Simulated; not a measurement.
# Ga4S6, PBE: a self-consistent calculation at fixed positions

Program: an electronic-structure code (development build), plane waves with its own PAW datasets. The cell matches entry 8101056 of the Crystallography Open Database, at 1.007 times its volume per atom.

## Input

Lengths are in Å, energies in eV and positions fractional. Keys for the starting density, mixing and convergence are left out.

```yaml
crystal:
  lattice:
    - [0.0, 6.409882, 0.0]
    - [5.566423, -3.204941, 0.0]
    - [3.642376, 0.0, -6.0214]
  atoms:
    - { symbol: Ga, position: [0.44447, 0.08426, 0.87488] }
    - { symbol: Ga, position: [0.63979, 0.08426, 0.37488] }
    - { symbol: Ga, position: [0.13232, 0.40052, 0.88441] }
    - { symbol: Ga, position: [0.2682, 0.40052, 0.38441] }
    - { symbol: S, position: [0.0811, 0.99, 0.0162] }
    - { symbol: S, position: [0.9089, 0.99, 0.5162] }
    - { symbol: S, position: [0.2453, 0.6756, 0.5001] }
    - { symbol: S, position: [0.4303, 0.6756, 0.0001] }
    - { symbol: S, position: [0.7581, 0.3482, 0.9916] }
    - { symbol: S, position: [0.5901, 0.3482, 0.4916] }
kpoints:
  mp_grid: { grid: [4, 4, 3], shift: [0.0, 0.0, 0.5] }
magnetization:
  spin_polarized: false
scf:
  occupations: { method: fermi_dirac }
  lower_state_search: "off"
hamiltonian:
  pseudopotentials: { kind: paw }
  xc: pbe
basis:
  ecutwfc: 420
```

## Result

- Free energy: -20551.0493 eV per cell, -2055.1049 eV per atom (its zero depends on the PAW datasets)
- Energy extrapolated to zero smearing: -20551.0493 eV per cell
- Valence electrons: 88
- k-points at the start of the run: 17
- Spin: not polarised

Electrons near each atom are the smooth valence density's integral over a sphere (radii in Å: Ga 1.40, S 1.32). The spheres may overlap, only waves up to 11 Å⁻¹ are summed, and the values aren't ionic charges.

| Atom | Electrons |
|---|---|
| Ga 1 | 12.36 |
| Ga 2 | 12.36 |
| Ga 3 | 12.35 |
| Ga 4 | 12.35 |
| S 5 | 5.41 |
| S 6 | 5.41 |
| S 7 | 5.41 |
| S 8 | 5.41 |
| S 9 | 5.39 |
| S 10 | 5.39 |

Long-wave Fourier components of the smooth valence density, as its integral over the cell times exp(-iG·r), in electrons:

| h k l | d, Å | Re | Im |
|---|---|---|---|
| 1 0 0 | 5.318 | -11.0 | -13.8 |
| 1 -1 0 | 5.318 | -11.0 | 13.8 |
| 0 1 0 | 4.763 | 1.09 | -22.4 |
| 1 0 1 | 4.720 | 10.1 | -2.94 |
| 1 -1 -1 | 4.720 | -10.1 | -2.94 |
| 1 0 -1 | 3.514 | -1.95 | -8.91 |
| 1 -1 1 | 3.514 | 1.95 | -8.91 |
| 0 1 2 | 3.488 | 19.4 | -0.97 |
| 1 1 1 | 3.211 | 0.02 | -27.8 |
| 1 -2 -1 | 3.211 | -0.02 | -27.8 |
| 2 -1 0 | 3.205 | 26.6 | 0.00 |
| 1 0 2 | 3.021 | 11.8 | -11.7 |
| 1 -1 -2 | 3.021 | 11.8 | 11.7 |
| 0 0 2 | 3.011 | 18.0 | 35.7 |

This state isn't known to be the ground state.
